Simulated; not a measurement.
# Cu2Bi2Ba2, r2SCAN: a self-consistent calculation at fixed positions

Program: an electronic-structure code (development build), plane waves with its own PAW datasets. The cell is strained, with displaced atoms. It was generated, and needn't be a real material.

## Input

Lengths are in Å, energies in eV and positions fractional. Keys for the starting density, mixing and convergence are left out.

```yaml
crystal:
  lattice:
    - [4.941023, -0.007045, -0.064456]
    - [-2.476613, 4.109152, 0.133753]
    - [-0.12872, 0.234116, 9.862094]
  atoms:
    - { symbol: Cu, position: [0.319156, 0.697516, 0.749535] }
    - { symbol: Cu, position: [0.652145, 0.337113, 0.250564] }
    - { symbol: Bi, position: [0.338493, 0.683126, 0.256076] }
    - { symbol: Bi, position: [0.685997, 0.355856, 0.754065] }
    - { symbol: Ba, position: [0.985433, 0.996609, 0.001798] }
    - { symbol: Ba, position: [0.003071, 0.996202, 0.512239] }
kpoints:
  mp_grid: { grid: [4, 5, 2], shift: [0.5, 0.5, 0.0] }
magnetization:
  spin_polarized: false
scf:
  occupations: { method: fermi_dirac }
  lower_state_search: "off"
hamiltonian:
  pseudopotentials: { kind: paw }
  xc: r2scan
basis:
  ecutwfc: 500
```

## Result

- Free energy: -50017.3233 eV per cell, -8336.2205 eV per atom (its zero depends on the PAW datasets)
- Energy extrapolated to zero smearing: -50017.3179 eV per cell
- Valence electrons: 88
- k-points at the start of the run: 20
- Spin: not polarised

Electrons near each atom are the smooth valence density's integral over a sphere (radii in Å: Cu 1.40, Bi 1.40, Ba 1.40). The spheres may overlap, only waves up to 11 Å⁻¹ are summed, and the values aren't ionic charges.

| Atom | Electrons |
|---|---|
| Cu 1 | 18.34 |
| Cu 2 | 18.31 |
| Bi 3 | 12.96 |
| Bi 4 | 13.01 |
| Ba 5 | 7.34 |
| Ba 6 | 7.34 |

Long-wave Fourier components of the smooth valence density, as the integral over the cell of the density times exp(-iG·r), in electrons:

| h k l | d, Å | Re | Im |
|---|---|---|---|
| 0 0 1 | 9.851 | -0.28 | 0.56 |
| 0 0 2 | 4.925 | -44.9 | 0.39 |
| 1 -1 0 | 4.236 | -18.7 | -4.10 |
| 1 0 0 | 4.228 | -15.4 | -0.32 |
| 0 1 0 | 4.102 | -14.0 | 3.07 |
| 1 -1 -1 | 3.960 | 8.72 | 4.17 |
| 1 0 1 | 3.889 | 10.0 | 5.33 |
| 1 0 -1 | 3.882 | -9.75 | -3.09 |
| 0 1 1 | 3.854 | -11.8 | 0.81 |
| 1 -1 1 | 3.826 | -8.64 | -4.08 |
| 0 1 -1 | 3.724 | 12.1 | -1.94 |
| 1 -1 -2 | 3.289 | 34.0 | 5.24 |
| 0 0 3 | 3.284 | 0.72 | 0.73 |
| 0 1 2 | 3.230 | 29.1 | -3.52 |

This state isn't known to be the ground state.
